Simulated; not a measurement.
# B5Os3Ca2Zn, revPBE: a self-consistent calculation at fixed positions

Program: an electronic-structure code (development build), plane waves with its own PAW datasets. The cell is a crystal's, with a point defect. It was generated, and needn't be a real material.

## Input

Lengths are in Å, energies in eV and positions fractional. Keys for the starting density, mixing and convergence are left out.

```yaml
crystal:
  lattice:
    - [-0.063298, 4.138848, -0.095875]
    - [0.671282, -2.200716, 5.238115]
    - [6.813083, -2.172928, 0.122556]
  atoms:
    - { symbol: B, position: [0.388614, 0.992592, 0.286665] }
    - { symbol: B, position: [0.103789, 0.008805, 0.710508] }
    - { symbol: B, position: [0.488877, 0.997705, 0.897082] }
    - { symbol: B, position: [0.585042, 0.997738, 0.107755] }
    - { symbol: B, position: [0.686799, 0.501471, 0.494064] }
    - { symbol: Os, position: [0.871262, 0.865178, 0.40456] }
    - { symbol: Os, position: [0.608761, 0.137728, 0.601343] }
    - { symbol: Os, position: [0.997459, 0.999829, 0.997482] }
    - { symbol: Ca, position: [0.055656, 0.441555, 0.240109] }
    - { symbol: Ca, position: [0.365564, 0.557867, 0.759006] }
    - { symbol: Zn, position: [0.556972, 0.602815, 0.118974] }
kpoints:
  mp_grid: { grid: [5, 4, 3], shift: [0.5, 0.5, 0.0] }
magnetization:
  spin_polarized: false
scf:
  occupations: { method: fermi_dirac }
  lower_state_search: "off"
hamiltonian:
  pseudopotentials: { kind: paw }
  xc: revpbe
basis:
  ecutwfc: 420
```

## Result

- Free energy: -41926.2240 eV per cell, -3811.4749 eV per atom (its zero depends on the PAW datasets)
- Energy extrapolated to zero smearing: -41926.1581 eV per cell
- Valence electrons: 95
- k-points at the start of the run: 30
- Spin: not polarised

Electrons near each atom are the smooth valence density's integral over a sphere (radii in Å: B 1.15, Os 1.40, Ca 1.40, Zn 1.40). The spheres may overlap, only waves up to 11 Å⁻¹ are summed, and the values aren't ionic charges.

| Atom | Electrons |
|---|---|
| B 1 | 3.04 |
| B 2 | 3.07 |
| B 3 | 3.79 |
| B 4 | 3.82 |
| B 5 | 3.31 |
| Os 6 | 15.26 |
| Os 7 | 15.13 |
| Os 8 | 15.34 |
| Ca 9 | 8.86 |
| Ca 10 | 8.63 |
| Zn 11 | 12.01 |

Long-wave Fourier components of the smooth valence density, as its integral over the cell times exp(-iG·r), in electrons:

| h k l | d, Å | Re | Im |
|---|---|---|---|
| 0 0 1 | 6.720 | 0.39 | -7.02 |
| 0 1 0 | 5.179 | 13.9 | 6.14 |
| 0 1 1 | 4.392 | 6.72 | 10.1 |
| 0 1 -1 | 3.862 | -12.1 | -1.38 |
| 1 -1 -1 | 3.823 | 12.3 | 16.3 |
| 1 -1 0 | 3.676 | 14.8 | 7.98 |
| 1 0 0 | 3.663 | -1.05 | 11.2 |
| 1 0 -1 | 3.614 | -2.68 | 0.60 |
| 0 0 2 | 3.360 | 4.82 | -8.90 |
| 1 -1 -2 | 3.055 | 10.9 | -18.0 |
| 0 1 2 | 3.006 | 11.3 | 7.88 |
| 1 0 1 | 2.927 | 7.16 | -17.2 |
| 1 0 -2 | 2.853 | 2.53 | -4.85 |
| 1 -1 1 | 2.842 | 12.7 | -1.23 |

This state isn't known to be the ground state.
